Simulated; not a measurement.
# BeZnTe3, r2SCAN: a self-consistent calculation at fixed positions

Program: an electronic-structure code (development build), plane waves with its own PAW datasets. The cell is a known structure type with other elements put in, at an estimated volume. It was generated, and needn't be a real material.

## Input

Lengths are in Å, energies in eV and positions fractional. Keys for the starting density, mixing and convergence are left out.

```yaml
crystal:
  lattice:
    - [3.386982, 5.866423, 0.0]
    - [-3.386982, 5.866423, 0.0]
    - [0.0, 0.0, 6.830726]
  atoms:
    - { symbol: Be, position: [0.3333, 0.3334, 0.4999] }
    - { symbol: Zn, position: [0.0, 0.0, 0.3382] }
    - { symbol: Te, position: [0.0, 0.6601, 0.23403] }
    - { symbol: Te, position: [0.3399, 0.0, 0.23403] }
    - { symbol: Te, position: [0.6601, 0.3399, 0.23403] }
kpoints:
  mp_grid: { grid: [3, 3, 3], shift: [0.0, 0.0, 0.0] }
magnetization:
  spin_polarized: false
scf:
  occupations: { method: fermi_dirac }
  lower_state_search: "off"
hamiltonian:
  pseudopotentials: { kind: paw }
  xc: r2scan
basis:
  ecutwfc: 500
```

## Result

- Free energy: -24399.9685 eV per cell, -4879.9937 eV per atom (its zero depends on the PAW datasets)
- Energy extrapolated to zero smearing: -24399.9211 eV per cell
- Valence electrons: 62
- k-points at the start of the run: 14
- Spin: not polarised

Electrons near each atom are the smooth valence density's integral over a sphere (radii in Å: Be 1.31, Zn 1.40, Te 1.40). The spheres may overlap, only waves up to 11 Å⁻¹ are summed, and the values aren't ionic charges.

| Atom | Electrons |
|---|---|
| Be 1 | 1.01 |
| Zn 2 | 11.58 |
| Te 3 | 14.03 |
| Te 4 | 14.03 |
| Te 5 | 14.03 |

Long-wave Fourier components of the smooth valence density, as its integral over the cell times exp(-iG·r), in electrons:

| h k l | d, Å | Re | Im |
|---|---|---|---|
| 0 0 1 | 6.831 | -2.92 | -52.0 |
| 0 1 0 | 5.866 | 9.08 | -0.98 |
| 1 0 0 | 5.866 | 9.09 | -0.98 |
| 1 1 0 | 5.866 | 9.09 | 0.98 |
| 0 1 1 | 4.450 | -5.00 | -6.85 |
| 0 1 -1 | 4.450 | -4.66 | 8.25 |
| 1 0 1 | 4.450 | -5.00 | -6.85 |
| 1 0 -1 | 4.450 | -4.66 | 8.25 |
| 1 1 1 | 4.450 | -4.66 | -8.25 |
| 1 1 -1 | 4.450 | -5.00 | 6.85 |
| 0 0 2 | 3.415 | -33.8 | 2.29 |
| 1 -1 0 | 3.387 | -6.14 | -26.8 |
| 1 2 0 | 3.387 | -6.14 | -26.8 |
| 2 1 0 | 3.387 | -6.14 | 26.8 |

This state isn't known to be the ground state.
